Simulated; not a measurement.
# K4Ag2Sb2, HSE06: a self-consistent calculation at fixed positions

Program: an electronic-structure code (development build), plane waves with its own PAW datasets. The cell is strained, with displaced atoms. It was generated, and needn't be a real material.

## Input

Lengths are in Å, energies in eV and positions fractional. Keys for the starting density, mixing and convergence are left out.

```yaml
crystal:
  lattice:
    - [5.307286, 4.319516, 0.023793]
    - [5.159163, -4.132977, -0.074717]
    - [0.030633, -0.074625, -6.33404]
  atoms:
    - { symbol: K, position: [0.693286, 0.994738, 0.747886] }
    - { symbol: K, position: [0.298657, 0.061608, 0.259794] }
    - { symbol: K, position: [0.972695, 0.703445, 0.228979] }
    - { symbol: K, position: [0.03044, 0.310442, 0.754539] }
    - { symbol: Ag, position: [0.512143, 0.492767, 0.996395] }
    - { symbol: Ag, position: [0.5113, 0.507062, 0.500889] }
    - { symbol: Sb, position: [0.214756, 0.778053, 0.752171] }
    - { symbol: Sb, position: [0.772054, 0.249552, 0.243264] }
kpoints:
  mp_grid: { grid: [2, 2, 2], shift: [0, 0, 0] }
magnetization:
  spin_polarized: false
scf:
  occupations: { method: gaussian, width: 0.263 }
hamiltonian:
  pseudopotentials: { kind: paw }
  xc: hse06
basis:
  ecutwfc: 420
```

## Result

The hybrid ran on the mesh above. Its free energy and density were then corrected to a 3×3×3 mesh, by adding the change that a PBE run showed between the two meshes.

- Free energy: -34323.2349 eV per cell, -4290.4044 eV per atom (its zero depends on the PAW datasets)
- Valence electrons: 104
- k-points at the start of the run: 8
- Spin: not polarised

Electrons near each atom are the smooth valence density's integral over a sphere (radii in Å: K 1.40, Ag 1.40, Sb 1.40). The spheres may overlap, only waves up to 11 Å⁻¹ are summed, and the values aren't ionic charges.

| Atom | Electrons |
|---|---|
| K 1 | 7.83 |
| K 2 | 7.83 |
| K 3 | 7.83 |
| K 4 | 7.84 |
| Ag 5 | 18.04 |
| Ag 6 | 17.98 |
| Sb 7 | 13.10 |
| Sb 8 | 13.18 |

Long-wave Fourier components of the smooth valence density, as the integral over the cell of the density times exp(-iG·r), in electrons:

| h k l | d, Å | Re | Im |
|---|---|---|---|
| 1 0 0 | 6.689 | -19.7 | 2.47 |
| 0 1 0 | 6.461 | -22.5 | -2.60 |
| 0 0 1 | 6.332 | 1.38 | 0.59 |
| 1 1 0 | 5.231 | 43.5 | -2.05 |
| 1 0 -1 | 4.627 | -11.8 | 0.62 |
| 0 1 1 | 4.579 | -14.4 | 0.57 |
| 1 0 1 | 4.571 | 14.3 | 1.06 |
| 0 1 -1 | 4.468 | 12.7 | -2.44 |
| 1 -1 0 | 4.223 | 5.14 | -5.49 |
| 1 1 1 | 4.053 | -1.24 | 3.53 |
| 1 1 -1 | 4.013 | 2.23 | 0.49 |
| 1 -1 -1 | 3.553 | 16.2 | -0.04 |
| 1 -1 1 | 3.476 | -17.6 | -3.20 |
| 2 0 0 | 3.345 | 10.6 | -6.14 |

This state isn't known to be the ground state.
